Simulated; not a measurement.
# YIr, PBE: a self-consistent calculation at fixed positions

Program: an electronic-structure code (development build), plane waves with its own PAW datasets. The cell is a crystal's, with a point defect. It was generated, and needn't be a real material.

## Input

Lengths are in Å, energies in eV and positions fractional. Keys for the starting density, mixing and convergence are left out.

```yaml
crystal:
  lattice:
    - [3.442323, 0.013878, -0.04058]
    - [0.013878, 3.422179, 0.034753]
    - [-0.04058, 0.034753, 3.436707]
  atoms:
    - { symbol: "Y", position: [0.959547, 0.991997, 0.982962] }
    - { symbol: Ir, position: [0.470378, 0.445227, 0.471924] }
kpoints:
  mp_grid: { grid: [5, 5, 5], shift: [0.0, 0.0, 0.0] }
magnetization:
  spin_polarized: false
scf:
  occupations: { method: methfessel_paxton, width: 0.1162 }
  lower_state_search: "off"
hamiltonian:
  pseudopotentials: { kind: paw }
  xc: pbe
basis:
  ecutwfc: 420
```

## Result

- Free energy: -15785.6556 eV per cell, -7892.8278 eV per atom (its zero depends on the PAW datasets)
- Energy extrapolated to zero smearing: -15785.6556 eV per cell
- Valence electrons: 28
- k-points at the start of the run: 63
- Spin: not polarised

Electrons near each atom are the smooth valence density's integral over a sphere (radii in Å: Y 1.40, Ir 1.40). The spheres may overlap, only waves up to 11 Å⁻¹ are summed, and the values aren't ionic charges.

| Atom | Electrons |
|---|---|
| Y 1 | 9.05 |
| Ir 2 | 15.92 |

Long-wave Fourier components of the smooth valence density, as its integral over the cell times exp(-iG·r), in electrons:

| h k l | d, Å | Re | Im |
|---|---|---|---|
| 1 0 0 | 3.442 | -5.20 | -0.55 |
| 0 0 1 | 3.436 | -5.05 | -1.34 |
| 0 1 0 | 3.422 | -4.51 | -3.52 |
| 1 0 -1 | 2.461 | 11.9 | 0.67 |
| 0 1 1 | 2.449 | 10.8 | 4.54 |
| 1 1 0 | 2.437 | 10.5 | 5.14 |
| 1 -1 0 | 2.416 | 11.4 | -0.43 |
| 1 0 1 | 2.403 | 10.8 | 4.08 |
| 0 1 -1 | 2.400 | 11.4 | 1.06 |
| 1 -1 -1 | 2.006 | -2.46 | 2.12 |
| 1 1 -1 | 1.990 | -2.43 | -1.37 |
| 1 1 1 | 1.985 | -1.62 | -2.46 |
| 1 -1 1 | 1.948 | -2.75 | 0.72 |
| 2 0 0 | 1.721 | 5.54 | 2.44 |

This state isn't known to be the ground state.
